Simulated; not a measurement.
# As2Cs2H4O8, a composed functional: a self-consistent calculation at fixed positions

Program: an electronic-structure code (development build), plane waves with its own PAW datasets. The cell is strained, with displaced atoms. It was generated, and needn't be a real material.

## Input

Lengths are in Å, energies in eV and positions fractional. Keys for the starting density, mixing and convergence are left out.

```yaml
crystal:
  lattice:
    - [-0.003362, 5.561291, 3.85966]
    - [0.038486, -5.547147, 3.839705]
    - [5.61475, -0.028775, -3.823985]
  atoms:
    - { symbol: As, position: [0.004573, 0.009749, 0.000552] }
    - { symbol: As, position: [0.756686, 0.244634, 0.494808] }
    - { symbol: Cs, position: [0.480494, 0.475188, 0.974893] }
    - { symbol: Cs, position: [0.24662, 0.743254, 0.489844] }
    - { symbol: H, position: [0.019104, 0.663075, 0.939075] }
    - { symbol: H, position: [0.737545, 0.081528, 0.079865] }
    - { symbol: H, position: [0.818694, 0.973681, 0.580358] }
    - { symbol: H, position: [0.384084, 0.263304, 0.424776] }
    - { symbol: O, position: [0.231582, 0.276359, 0.244394] }
    - { symbol: O, position: [0.054406, 0.986711, 0.765331] }
    - { symbol: O, position: [0.730228, 0.298651, 0.27927] }
    - { symbol: O, position: [0.014102, 0.456494, 0.737117] }
    - { symbol: O, position: [0.035133, 0.796105, 0.05617] }
    - { symbol: O, position: [0.721145, 0.974663, 0.945382] }
    - { symbol: O, position: [0.727906, 0.984493, 0.442989] }
    - { symbol: O, position: [0.549364, 0.289262, 0.565613] }
kpoints:
  mp_grid: { grid: [3, 3, 3], shift: [0.5, 0.5, 0.0] }
magnetization:
  spin_polarized: false
scf:
  occupations: { method: fermi_dirac }
  lower_state_search: "off"
hamiltonian:
  pseudopotentials: { kind: paw }
  xc: { exchange: r2scan, correlation: pbe }
basis:
  ecutwfc: 500
```

## Result

- Free energy: -25713.1577 eV per cell, -1607.0724 eV per atom (its zero depends on the PAW datasets)
- Energy extrapolated to zero smearing: -25713.1577 eV per cell
- Valence electrons: 100
- k-points at the start of the run: 14
- Spin: not polarised

Electrons near each atom are the smooth valence density's integral over a sphere (radii in Å: As 1.40, Cs 1.40, H 0.66, O 0.95). The spheres may overlap, only waves up to 11 Å⁻¹ are summed, and the values aren't ionic charges.

| Atom | Electrons |
|---|---|
| As 1 | 16.62 |
| As 2 | 17.70 |
| Cs 3 | 6.72 |
| Cs 4 | 6.72 |
| H 5 | 1.13 |
| H 6 | 1.22 |
| H 7 | 1.03 |
| H 8 | 0.80 |
| O 9 | 5.82 |
| O 10 | 5.77 |
| O 11 | 5.93 |
| O 12 | 5.87 |
| O 13 | 6.08 |
| O 14 | 6.01 |
| O 15 | 6.11 |
| O 16 | 5.92 |

Long-wave Fourier components of the smooth valence density, as its integral over the cell times exp(-iG·r), in electrons:

| h k l | d, Å | Re | Im |
|---|---|---|---|
| 0 0 1 | 5.632 | -0.68 | 0.42 |
| 1 -1 0 | 5.554 | -0.14 | 0.20 |
| 0 1 0 | 5.538 | 16.3 | -19.3 |
| 1 0 0 | 5.532 | 16.9 | 15.3 |
| 1 0 -1 | 5.517 | 15.4 | -17.9 |
| 0 1 -1 | 5.482 | 16.6 | 16.4 |
| 1 -1 -1 | 3.970 | 33.1 | -1.38 |
| 1 -1 1 | 3.940 | 33.0 | -0.14 |
| 1 1 -1 | 3.849 | -2.25 | 0.16 |
| 0 1 1 | 3.244 | 4.16 | 16.4 |
| 1 0 1 | 3.235 | 16.5 | -4.85 |
| 1 0 -2 | 3.226 | 4.13 | 18.0 |
| 0 1 -2 | 3.211 | 16.7 | -1.88 |
| 2 -1 -1 | 3.206 | 16.7 | 1.32 |

This state isn't known to be the ground state.
